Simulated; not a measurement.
# Ge2Li2O6, PBE: a self-consistent calculation at fixed positions

Program: an electronic-structure code (development build), plane waves with its own PAW datasets. The cell is a known structure type with other elements put in, then strained and with its atoms displaced. It was generated, and needn't be a real material.

## Input

Lengths are in Å, energies in eV and positions fractional. Keys for the starting density, mixing and convergence are left out.

```yaml
crystal:
  lattice:
    - [2.308936, 4.070408, -0.117133]
    - [-2.308412, 4.070106, -0.068987]
    - [-0.047607, -2.819367, 4.723987]
  atoms:
    - { symbol: Ge, position: [0.306326, 0.349653, 0.023105] }
    - { symbol: Ge, position: [0.66864, 0.687877, 0.988153] }
    - { symbol: Li, position: [0.132091, 0.130715, 0.411338] }
    - { symbol: Li, position: [0.871629, 0.861912, 0.584996] }
    - { symbol: O, position: [0.314491, 0.555152, 0.766404] }
    - { symbol: O, position: [0.957517, 0.24232, 0.784149] }
    - { symbol: O, position: [0.563533, 0.9697, 0.80717] }
    - { symbol: O, position: [0.726125, 0.438235, 0.24758] }
    - { symbol: O, position: [0.101053, 0.704546, 0.21025] }
    - { symbol: O, position: [0.408973, 0.041973, 0.202676] }
kpoints:
  mp_grid: { grid: [5, 5, 4], shift: [0.5, 0.5, 0.0] }
magnetization:
  spin_polarized: false
scf:
  occupations: { method: fermi_dirac }
  lower_state_search: "off"
hamiltonian:
  pseudopotentials: { kind: paw }
  xc: pbe
basis:
  ecutwfc: 420
```

## Result

- Free energy: -12399.6364 eV per cell, -1239.9636 eV per atom (its zero depends on the PAW datasets)
- Energy extrapolated to zero smearing: -12399.4950 eV per cell
- Valence electrons: 70
- k-points at the start of the run: 51
- Spin: not polarised

Electrons near each atom are the smooth valence density's integral over a sphere (radii in Å: Ge 1.40, Li 1.40, O 0.95). The spheres may overlap, only waves up to 11 Å⁻¹ are summed, and the values aren't ionic charges.

| Atom | Electrons |
|---|---|
| Ge 1 | 16.31 |
| Ge 2 | 15.47 |
| Li 3 | 4.16 |
| Li 4 | 3.96 |
| O 5 | 5.71 |
| O 6 | 5.84 |
| O 7 | 5.82 |
| O 8 | 5.64 |
| O 9 | 6.02 |
| O 10 | 5.79 |

Long-wave Fourier components of the smooth valence density, as its integral over the cell times exp(-iG·r), in electrons:

| h k l | d, Å | Re | Im |
|---|---|---|---|
| 0 0 1 | 4.658 | 25.4 | -0.96 |
| 1 1 -1 | 3.954 | -12.9 | -0.24 |
| 0 1 0 | 3.855 | -8.24 | 0.53 |
| 1 0 0 | 3.817 | -8.63 | -2.86 |
| 1 0 -1 | 3.543 | -9.17 | -0.97 |
| 0 1 -1 | 3.489 | -10.1 | -0.63 |
| 1 1 0 | 3.447 | -12.7 | -0.65 |
| 1 1 -2 | 2.712 | -19.4 | 0.86 |
| 0 1 1 | 2.630 | -8.41 | 2.92 |
| 1 0 1 | 2.584 | -12.5 | -1.76 |
| 1 2 -1 | 2.339 | 9.69 | -2.20 |
| 1 0 -2 | 2.338 | -0.69 | 1.56 |
| 2 1 -1 | 2.337 | 6.75 | 2.58 |
| 0 0 2 | 2.329 | -1.94 | -0.36 |

This state isn't known to be the ground state.
